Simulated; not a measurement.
# HoO4Bi2Cl, r2SCAN: a self-consistent calculation at fixed positions

Program: an electronic-structure code (development build), plane waves with its own PAW datasets. The cell is a known structure type with other elements put in, at an estimated volume. It was generated, and needn't be a real material.

## Input

Lengths are in Å, energies in eV and positions fractional. Keys for the starting density, mixing and convergence are left out.

```yaml
crystal:
  lattice:
    - [3.83467396, 0.0, 0.0]
    - [0.0, 3.83467396, 0.0]
    - [0.0, 0.0, 8.86168736]
  atoms:
    - { symbol: Ho, position: [0.0, 0.0, 0.0] }
    - { symbol: O, position: [0.5, 0.0, 0.848] }
    - { symbol: O, position: [0.0, 0.5, 0.848] }
    - { symbol: O, position: [0.5, 0.0, 0.152] }
    - { symbol: O, position: [0.0, 0.5, 0.152] }
    - { symbol: Bi, position: [0.5, 0.5, 0.7196] }
    - { symbol: Bi, position: [0.5, 0.5, 0.2804] }
    - { symbol: Cl, position: [0.0, 0.0, 0.5] }
kpoints:
  mp_grid: { grid: [5, 5, 2], shift: [0.5, 0.5, 0.0] }
magnetization:
  spin_polarized: true
scf:
  occupations: { method: cold, width: 0.1701 }
hamiltonian:
  pseudopotentials: { kind: paw }
  xc: r2scan
basis:
  ecutwfc: 500
```

## Result

- Free energy: -39519.2415 eV per cell, -4939.9052 eV per atom (its zero depends on the PAW datasets)
- Energy extrapolated to zero smearing: -39519.2415 eV per cell
- Valence electrons: 82
- k-points at the start of the run: 26 (the crystal's symmetry wasn't imposed)
- Spin: collinear
- Total spin moment of the cell: about 4.0 μB

Electrons near each atom are the smooth valence density's integral over a sphere (radii in Å: Ho 1.40, O 0.95, Bi 1.40, Cl 1.28). The spheres may overlap, only waves up to 11 Å⁻¹ are summed, and the values aren't ionic charges. The spin moments are the program's own, from other spheres that don't overlap.

| Atom | Electrons | Spin moment, μB |
|---|---|---|
| Ho 1 | 18.89 | 3.94 |
| O 2 | 5.75 | 0.01 |
| O 3 | 5.75 | 0.01 |
| O 4 | 5.75 | 0.01 |
| O 5 | 5.75 | 0.01 |
| Bi 6 | 12.72 | 0.00 |
| Bi 7 | 12.72 | 0.00 |
| Cl 8 | 6.22 | 0.00 |

Long-wave Fourier components of the smooth valence density, as its integral over the cell times exp(-iG·r), in electrons:

| h k l | d, Å | Re | Im |
|---|---|---|---|
| 0 0 1 | 8.862 | 21.4 | 0.00 |
| 0 0 2 | 4.431 | -5.18 | 0.00 |
| 0 1 0 | 3.835 | 0.88 | 0.00 |
| 1 0 0 | 3.835 | 0.88 | 0.00 |
| 0 1 1 | 3.519 | 14.1 | 0.00 |
| 0 1 -1 | 3.519 | 14.1 | 0.00 |
| 1 0 1 | 3.519 | 14.1 | 0.00 |
| 1 0 -1 | 3.519 | 14.1 | 0.00 |
| 0 0 3 | 2.954 | 0.94 | 0.00 |
| 0 1 2 | 2.900 | 30.5 | 0.00 |
| 0 1 -2 | 2.900 | 30.5 | 0.00 |
| 1 0 2 | 2.900 | 30.5 | 0.00 |
| 1 0 -2 | 2.900 | 30.5 | 0.00 |
| 1 1 0 | 2.712 | 12.5 | 0.00 |

This state isn't known to be the ground state. An open f shell has many self-consistent states, and a run often ends in a higher one.
